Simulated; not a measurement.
# Pr2Zn2, PBE: a self-consistent calculation at fixed positions

Program: an electronic-structure code (development build), plane waves with its own PAW datasets. The cell matches entry 1537619 of the Crystallography Open Database, at 0.985 times its volume per atom.

## Input

Lengths are in Å, energies in eV and positions fractional. Keys for the starting density, mixing and convergence are left out.

```yaml
crystal:
  lattice:
    - [3.67377387, 3.67377387, 0.0]
    - [0.0, 3.67377387, 3.67377387]
    - [3.67377387, 0.0, 3.67377387]
  atoms:
    - { symbol: Pr, position: [0.0, 0.0, 0.0] }
    - { symbol: Pr, position: [0.5, 0.5, 0.5] }
    - { symbol: Zn, position: [0.25, 0.25, 0.25] }
    - { symbol: Zn, position: [0.75, 0.75, 0.75] }
kpoints:
  mp_grid: { grid: [4, 4, 4], shift: [0.0, 0.0, 0.0] }
magnetization:
  spin_polarized: true
scf:
  occupations: { method: fermi_dirac }
hamiltonian:
  pseudopotentials: { kind: paw }
  xc: pbe
basis:
  ecutwfc: 420
```

## Result

- Free energy: -20508.4012 eV per cell, -5127.1003 eV per atom (its zero depends on the PAW datasets)
- Energy extrapolated to zero smearing: -20508.1810 eV per cell
- Valence electrons: 50
- k-points at the start of the run: 36 (the crystal's symmetry wasn't imposed)
- Spin: collinear
- Total spin moment of the cell: about 5.4 μB

Electrons near each atom are the smooth valence density's integral over a sphere (radii in Å: Pr 1.40, Zn 1.40). The spheres may overlap, only waves up to 11 Å⁻¹ are summed, and the values aren't ionic charges. The spin moments are the program's own, from other spheres that don't overlap.

| Atom | Electrons | Spin moment, μB |
|---|---|---|
| Pr 1 | 10.44 | 2.33 |
| Pr 2 | 10.44 | 2.33 |
| Zn 3 | 11.24 | 0.07 |
| Zn 4 | 11.24 | 0.07 |

Long-wave Fourier components of the smooth valence density, as its integral over the cell times exp(-iG·r), in electrons:

| h k l | d, Å | Re | Im |
|---|---|---|---|
| 0 1 1 | 3.674 | -4.36 | 0.00 |
| 1 0 1 | 3.674 | -4.36 | 0.00 |
| 1 1 0 | 3.674 | -4.36 | 0.00 |
| 1 2 1 | 2.598 | 24.4 | 0.00 |
| 2 1 1 | 2.598 | 24.4 | 0.00 |
| 0 1 -1 | 2.598 | 24.4 | 0.00 |
| 1 0 -1 | 2.598 | 24.4 | 0.00 |
| 1 1 2 | 2.598 | 24.4 | 0.00 |
| 1 -1 0 | 2.598 | 24.4 | 0.00 |
| 0 0 2 | 2.121 | -7.28 | 0.00 |
| 0 2 0 | 2.121 | -7.26 | 0.00 |
| 2 0 0 | 2.121 | -7.28 | 0.00 |
| 2 2 2 | 2.121 | -7.28 | 0.00 |
| 0 2 2 | 1.837 | 15.5 | 0.00 |

This state isn't known to be the ground state. An open f shell has many self-consistent states, and a run often ends in a higher one.
